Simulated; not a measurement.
# Yb2Ce2Se6, PBE: a self-consistent calculation at fixed positions

Program: an electronic-structure code (development build), plane waves with its own PAW datasets. The cell is strained, with displaced atoms. It was generated, and needn't be a real material.

## Input

Lengths are in Å, energies in eV and positions fractional. Keys for the starting density, mixing and convergence are left out.

```yaml
crystal:
  lattice:
    - [4.040329, -0.03754, 0.010939]
    - [2.081115, -6.742078, -0.022778]
    - [-0.026875, -0.042745, -10.282445]
  atoms:
    - { symbol: Yb, position: [0.97714, 0.021651, 0.994982] }
    - { symbol: Yb, position: [0.008187, 0.99817, 0.499894] }
    - { symbol: Ce, position: [0.77432, 0.488312, 0.742734] }
    - { symbol: Ce, position: [0.211118, 0.509125, 0.240408] }
    - { symbol: Se, position: [0.080692, 0.817011, 0.752417] }
    - { symbol: Se, position: [0.924246, 0.182046, 0.247173] }
    - { symbol: Se, position: [0.345107, 0.276509, 0.937307] }
    - { symbol: Se, position: [0.644387, 0.713123, 0.426342] }
    - { symbol: Se, position: [0.663476, 0.702552, 0.070988] }
    - { symbol: Se, position: [0.417396, 0.27481, 0.556923] }
kpoints:
  mp_grid: { grid: [5, 3, 2], shift: [0.5, 0.5, 0.5] }
magnetization:
  spin_polarized: false
scf:
  occupations: { method: fermi_dirac }
  lower_state_search: "off"
hamiltonian:
  pseudopotentials: { kind: paw }
  xc: pbe
basis:
  ecutwfc: 420
```

## Result

- Free energy: -73572.8530 eV per cell, -7357.2853 eV per atom (its zero depends on the PAW datasets)
- Energy extrapolated to zero smearing: -73572.5260 eV per cell
- Valence electrons: 168
- k-points at the start of the run: 15
- Spin: not polarised

Electrons near each atom are the smooth valence density's integral over a sphere (radii in Å: Yb 1.40, Ce 1.40, Se 1.40). The spheres may overlap, only waves up to 11 Å⁻¹ are summed, and the values aren't ionic charges.

| Atom | Electrons |
|---|---|
| Yb 1 | 22.03 |
| Yb 2 | 22.02 |
| Ce 3 | 9.18 |
| Ce 4 | 9.22 |
| Se 5 | 15.06 |
| Se 6 | 15.08 |
| Se 7 | 15.11 |
| Se 8 | 15.02 |
| Se 9 | 15.03 |
| Se 10 | 15.07 |

Long-wave Fourier components of the smooth valence density, as its integral over the cell times exp(-iG·r), in electrons:

| h k l | d, Å | Re | Im |
|---|---|---|---|
| 0 0 1 | 10.282 | 0.55 | -1.53 |
| 0 1 0 | 6.722 | 24.0 | -3.47 |
| 0 1 1 | 5.648 | -3.50 | -0.80 |
| 0 1 -1 | 5.605 | 1.31 | -5.15 |
| 0 0 2 | 5.141 | 34.1 | 0.52 |
| 0 1 2 | 4.100 | 33.1 | -2.59 |
| 0 1 -2 | 4.067 | 33.8 | -8.60 |
| 1 1 0 | 3.889 | 25.6 | 0.36 |
| 1 0 0 | 3.849 | 29.3 | 5.53 |
| 1 1 -1 | 3.641 | 14.3 | -4.55 |
| 1 1 1 | 3.634 | -23.0 | 2.29 |
| 1 0 -1 | 3.614 | -9.84 | 0.53 |
| 1 0 1 | 3.596 | 19.6 | -0.40 |
| 0 0 3 | 3.427 | -2.09 | -0.17 |

This state isn't known to be the ground state.
